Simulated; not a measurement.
# Cl6Ga2, PBE0: a self-consistent calculation at fixed positions

Program: an electronic-structure code (development build), plane waves with its own PAW datasets. The cell is strained, with displaced atoms. It was generated, and needn't be a real material.

## Input

Lengths are in Å, energies in eV and positions fractional. Keys for the starting density, mixing and convergence are left out.

```yaml
crystal:
  lattice:
    - [-0.008491, 6.914389, -0.012916]
    - [5.907522, -3.464594, 0.024386]
    - [-1.860427, 3.470288, -5.780054]
  atoms:
    - { symbol: Cl, position: [0.753987, 0.040643, 0.010856] }
    - { symbol: Cl, position: [0.257576, 0.01251, 0.993216] }
    - { symbol: Cl, position: [0.287652, 0.205969, 0.56562] }
    - { symbol: Cl, position: [0.671338, 0.82047, 0.462405] }
    - { symbol: Cl, position: [0.1847, 0.561385, 0.201106] }
    - { symbol: Cl, position: [0.815727, 0.459476, 0.822758] }
    - { symbol: Ga, position: [0.358208, 0.925005, 0.214356] }
    - { symbol: Ga, position: [0.652705, 0.089716, 0.777756] }
kpoints:
  mp_grid: { grid: [2, 2, 2], shift: [0, 0, 0] }
magnetization:
  spin_polarized: false
scf:
  occupations: { method: methfessel_paxton, width: 0.1174 }
hamiltonian:
  pseudopotentials: { kind: paw }
  xc: pbe0
basis:
  ecutwfc: 420
```

## Result

The hybrid ran on the mesh above. Its free energy and density were then corrected to a 3×3×3 mesh, by adding the change that a PBE run showed between the two meshes.

- Free energy: -14058.1471 eV per cell, -1757.2684 eV per atom (its zero depends on the PAW datasets)
- Valence electrons: 68
- k-points at the start of the run: 8
- Spin: not polarised

Electrons near each atom are the smooth valence density's integral over a sphere (radii in Å: Cl 1.28, Ga 1.40). The spheres may overlap, only waves up to 11 Å⁻¹ are summed, and the values aren't ionic charges.

| Atom | Electrons |
|---|---|
| Cl 1 | 6.27 |
| Cl 2 | 6.25 |
| Cl 3 | 6.19 |
| Cl 4 | 6.29 |
| Cl 5 | 6.25 |
| Cl 6 | 6.27 |
| Ga 7 | 12.19 |
| Ga 8 | 12.52 |

Long-wave Fourier components of the smooth valence density, as its integral over the cell times exp(-iG·r), in electrons:

| h k l | d, Å | Re | Im |
|---|---|---|---|
| 0 0 1 | 5.768 | 9.18 | 0.68 |
| 1 -1 1 | 5.637 | -14.0 | -1.35 |
| 1 0 0 | 5.615 | -13.2 | -0.10 |
| 0 1 0 | 5.614 | 23.6 | -2.43 |
| 1 0 1 | 4.934 | -19.9 | 1.04 |
| 1 -1 0 | 4.927 | -20.3 | 0.78 |
| 0 1 -1 | 4.839 | -10.1 | -1.26 |
| 0 1 1 | 3.517 | 19.9 | -1.62 |
| 1 -1 2 | 3.495 | 23.4 | 0.17 |
| 1 0 -1 | 3.482 | 20.8 | 0.00 |
| 2 -1 1 | 3.457 | 27.1 | 1.32 |
| 1 -2 1 | 3.424 | -11.8 | -2.25 |
| 1 1 0 | 3.416 | -10.7 | -0.21 |
| 1 0 2 | 3.008 | -7.35 | 1.30 |

This state isn't known to be the ground state.
